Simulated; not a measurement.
# In5CeCo, r2SCAN: a self-consistent calculation at fixed positions

Program: an electronic-structure code (development build), plane waves with its own PAW datasets. The cell is a crystal's, with a point defect. It was generated, and needn't be a real material.

## Input

Lengths are in Å, energies in eV and positions fractional. Keys for the starting density, mixing and convergence are left out.

```yaml
crystal:
  lattice:
    - [4.683124, -0.009203, 0.042112]
    - [-0.009203, 4.680027, -0.006706]
    - [0.069013, -0.010989, 7.727508]
  atoms:
    - { symbol: In, position: [0.000177, 0.001231, 0.002328] }
    - { symbol: In, position: [0.994535, 0.497977, 0.320271] }
    - { symbol: In, position: [0.496941, 0.978694, 0.309193] }
    - { symbol: In, position: [0.010228, 0.508864, 0.685825] }
    - { symbol: Ce, position: [0.50035, 0.997935, 0.688586] }
    - { symbol: Co, position: [0.97867, 0.014868, 0.493311] }
    - { symbol: In, position: [0.487213, 0.520812, 0.003211] }
kpoints:
  mp_grid: { grid: [4, 4, 3], shift: [0.5, 0.0, 0.0] }
magnetization:
  spin_polarized: false
scf:
  occupations: { method: cold, width: 0.0885 }
  lower_state_search: standard
hamiltonian:
  pseudopotentials: { kind: paw }
  xc: r2scan
basis:
  ecutwfc: 500
```

## Result

- Free energy: -39780.7930 eV per cell, -5682.9704 eV per atom (its zero depends on the PAW datasets)
- Energy extrapolated to zero smearing: -39780.7897 eV per cell
- Valence electrons: 94
- k-points at the start of the run: 24
- Spin: not polarised

Electrons near each atom are the smooth valence density's integral over a sphere (radii in Å: In 1.40, Ce 1.40, Co 1.39). The spheres may overlap, only waves up to 11 Å⁻¹ are summed, and the values aren't ionic charges.

| Atom | Electrons |
|---|---|
| In 1 | 11.40 |
| In 2 | 11.46 |
| In 3 | 11.47 |
| In 4 | 11.54 |
| Ce 5 | 9.41 |
| Co 6 | 16.71 |
| In 7 | 11.40 |

Long-wave Fourier components of the smooth valence density, as its integral over the cell times exp(-iG·r), in electrons:

| h k l | d, Å | Re | Im |
|---|---|---|---|
| 0 0 1 | 7.727 | -10.4 | -2.41 |
| 1 0 0 | 4.683 | 17.2 | 0.70 |
| 0 1 0 | 4.680 | 12.6 | 1.72 |
| 1 0 1 | 4.037 | -15.2 | -0.43 |
| 0 1 -1 | 4.008 | -12.9 | 4.91 |
| 0 1 1 | 3.998 | -12.0 | -1.22 |
| 1 0 -1 | 3.973 | -16.6 | -4.65 |
| 0 0 2 | 3.863 | 8.90 | 2.69 |
| 1 -1 0 | 3.317 | -0.68 | 5.71 |
| 1 1 0 | 3.304 | -0.03 | -0.65 |
| 1 -1 1 | 3.064 | 14.3 | 0.38 |
| 1 1 1 | 3.050 | 11.1 | 1.16 |
| 1 -1 -1 | 3.032 | 12.8 | -3.47 |
| 1 1 -1 | 3.026 | 15.4 | -2.69 |

This state isn't known to be the ground state.
